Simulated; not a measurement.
# NbO3Ca, PBE +U: a self-consistent calculation at fixed positions

Program: an electronic-structure code (development build), plane waves with its own PAW datasets. The cell is a known structure type with other elements put in, at an estimated volume. It was generated, and needn't be a real material.

## Input

Lengths are in Å, energies in eV and positions fractional. Keys for the starting density, mixing and convergence are left out.

```yaml
crystal:
  lattice:
    - [4.02357927, 0.0, 0.0]
    - [0.0, 4.02357927, 0.0]
    - [0.0, 0.0, 4.02357927]
  symmetry: { detect: false, time_reversal: true }
  atoms:
    - { symbol: Nb, position: [0.0, 0.0, 0.0], spin: 1.0 }
    - { symbol: O, position: [0.5, 0.0, 0.0] }
    - { symbol: O, position: [0.0, 0.5, 0.0] }
    - { symbol: O, position: [0.0, 0.0, 0.5] }
    - { symbol: Ca, position: [0.5, 0.5, 0.5] }
kpoints:
  mp_grid: { grid: [5, 5, 5], shift: [0.5, 0.5, 0.5] }
magnetization:
  spin_polarized: true
scf:
  occupations: { method: gaussian, width: 0.0591 }
  lower_state_search: "off"
hamiltonian:
  pseudopotentials: { kind: paw }
  xc: pbe
  hubbard:
    projectors: all-electron-ortho-atomic
    sites: [{ l: d, u_eff: 1.42, site: 0 }]
basis:
  ecutwfc: 420
```

## Result

- Free energy: -8076.1086 eV per cell, -1615.2217 eV per atom (its zero depends on the PAW datasets)
- Energy extrapolated to zero smearing: -8076.1069 eV per cell
- Valence electrons: 41
- k-points at the start of the run: 63
- Spin: collinear, with every site's spin moment under 0.01 μB

Electrons near each atom are the smooth valence density's integral over a sphere (radii in Å: Nb 1.40, O 0.95, Ca 1.40). The spheres may overlap, only waves up to 11 Å⁻¹ are summed, and the values aren't ionic charges.

| Atom | Electrons |
|---|---|
| Nb 1 | 12.06 |
| O 2 | 5.75 |
| O 3 | 5.75 |
| O 4 | 5.75 |
| Ca 5 | 8.29 |

Eigenvalues of the Hubbard occupation matrices (spin up; spin down):

- Nb 1 4d: 0.32 0.32 0.38 0.38 0.38; 0.32 0.32 0.38 0.38 0.38

Long-wave Fourier components of the smooth valence density, as the integral over the cell of the density times exp(-iG·r), in electrons:

| h k l | d, Å | Re | Im |
|---|---|---|---|
| 0 0 1 | 4.024 | 7.04 | 0.00 |
| 0 1 0 | 4.024 | 7.04 | 0.00 |
| 1 0 0 | 4.024 | 7.04 | 0.00 |
| 0 1 1 | 2.845 | 7.29 | 0.00 |
| 0 1 -1 | 2.845 | 7.29 | 0.00 |
| 1 0 1 | 2.845 | 7.29 | 0.00 |
| 1 0 -1 | 2.845 | 7.29 | 0.00 |
| 1 1 0 | 2.845 | 7.29 | 0.00 |
| 1 -1 0 | 2.845 | 7.29 | 0.00 |
| 1 1 1 | 2.323 | -10.5 | 0.00 |
| 1 1 -1 | 2.323 | -10.5 | 0.00 |
| 1 -1 1 | 2.323 | -10.5 | 0.00 |
| 1 -1 -1 | 2.323 | -10.5 | 0.00 |
| 0 0 2 | 2.012 | 16.5 | 0.00 |

This state isn't known to be the ground state.
